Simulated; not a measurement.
# P8Nd2Ni8Y2, PBE: a self-consistent calculation at fixed positions

Program: an electronic-structure code (development build), plane waves with its own PAW datasets. The cell is a stack of two films. It was generated, and needn't be a real material.

## Input

Lengths are in Å, energies in eV and positions fractional. Keys for the starting density, mixing and convergence are left out.

```yaml
crystal:
  lattice:
    - [3.928979, 0.048545, -0.00183]
    - [-0.048545, -4.033075, 0.012673]
    - [-0.009358, -0.064793, 19.743742]
  atoms:
    - { symbol: P, position: [0.226359, 0.856661, 0.21727] }
    - { symbol: P, position: [0.727466, 0.373675, 0.215626] }
    - { symbol: P, position: [0.225428, 0.377518, 0.398107] }
    - { symbol: P, position: [0.729816, 0.880565, 0.030877] }
    - { symbol: Nd, position: [0.225283, 0.376525, 0.088198] }
    - { symbol: Nd, position: [0.726572, 0.86564, 0.343791] }
    - { symbol: Ni, position: [0.223882, 0.874231, 0.461702] }
    - { symbol: Ni, position: [0.726009, 0.360178, 0.460718] }
    - { symbol: Ni, position: [0.222616, 0.36838, 0.276319] }
    - { symbol: Ni, position: [0.731137, 0.880082, 0.154295] }
    - { symbol: P, position: [0.433323, 0.917753, 0.544594] }
    - { symbol: P, position: [0.938245, 0.4328, 0.776229] }
    - { symbol: P, position: [0.920902, 0.426824, 0.658204] }
    - { symbol: P, position: [0.437313, 0.91885, 0.886752] }
    - { symbol: Ni, position: [0.434958, 0.424533, 0.602354] }
    - { symbol: Ni, position: [0.933968, 0.925705, 0.831047] }
    - { symbol: Ni, position: [0.93959, 0.920205, 0.603889] }
    - { symbol: Ni, position: [0.436046, 0.428954, 0.828433] }
    - { symbol: "Y", position: [0.433487, 0.926397, 0.713825] }
    - { symbol: "Y", position: [0.934009, 0.438051, 0.944909] }
kpoints:
  mp_grid: { grid: [5, 5, 1], shift: [0.5, 0.0, 0.0] }
magnetization:
  spin_polarized: false
scf:
  occupations: { method: fermi_dirac }
  lower_state_search: "off"
hamiltonian:
  pseudopotentials: { kind: paw }
  xc: pbe
basis:
  ecutwfc: 420
```

## Result

- Free energy: -75135.2948 eV per cell, -3756.7647 eV per atom (its zero depends on the PAW datasets)
- Energy extrapolated to zero smearing: -75134.5673 eV per cell
- Valence electrons: 234
- k-points at the start of the run: 13
- Spin: not polarised

Electrons near each atom are the smooth valence density's integral over a sphere (radii in Å: P 1.39, Nd 1.40, Ni 1.38, Y 1.40). The spheres may overlap, only waves up to 11 Å⁻¹ are summed, and the values aren't ionic charges.

| Atom | Electrons |
|---|---|
| P 1 | 4.72 |
| P 2 | 4.72 |
| P 3 | 4.82 |
| P 4 | 4.59 |
| Nd 5 | 11.59 |
| Nd 6 | 11.59 |
| Ni 7 | 18.19 |
| Ni 8 | 17.53 |
| Ni 9 | 18.10 |
| Ni 10 | 18.03 |
| P 11 | 5.61 |
| P 12 | 5.05 |
| P 13 | 5.02 |
| P 14 | 4.85 |
| Ni 15 | 18.01 |
| Ni 16 | 18.15 |
| Ni 17 | 18.01 |
| Ni 18 | 18.15 |
| Y 19 | 8.93 |
| Y 20 | 8.99 |

Long-wave Fourier components of the smooth valence density, as its integral over the cell times exp(-iG·r), in electrons:

| h k l | d, Å | Re | Im |
|---|---|---|---|
| 0 0 1 | 19.743 | -27.0 | 7.50 |
| 0 0 2 | 9.872 | -6.10 | 2.27 |
| 0 0 3 | 6.581 | -36.9 | 8.39 |
| 0 0 4 | 4.936 | -26.3 | -16.7 |
| 0 1 0 | 4.032 | 0.59 | 0.54 |
| 0 1 1 | 3.955 | -7.26 | 1.93 |
| 0 0 5 | 3.949 | 18.9 | -40.1 |
| 0 1 -1 | 3.946 | -1.60 | -1.25 |
| 1 0 0 | 3.928 | 1.14 | 0.20 |
| 1 0 -1 | 3.853 | 6.35 | 10.1 |
| 1 0 1 | 3.852 | 6.45 | 4.69 |
| 0 1 2 | 3.741 | 5.71 | -8.62 |
| 0 1 -2 | 3.724 | -7.85 | 9.21 |
| 1 0 -2 | 3.651 | -0.97 | 0.63 |

This state isn't known to be the ground state.
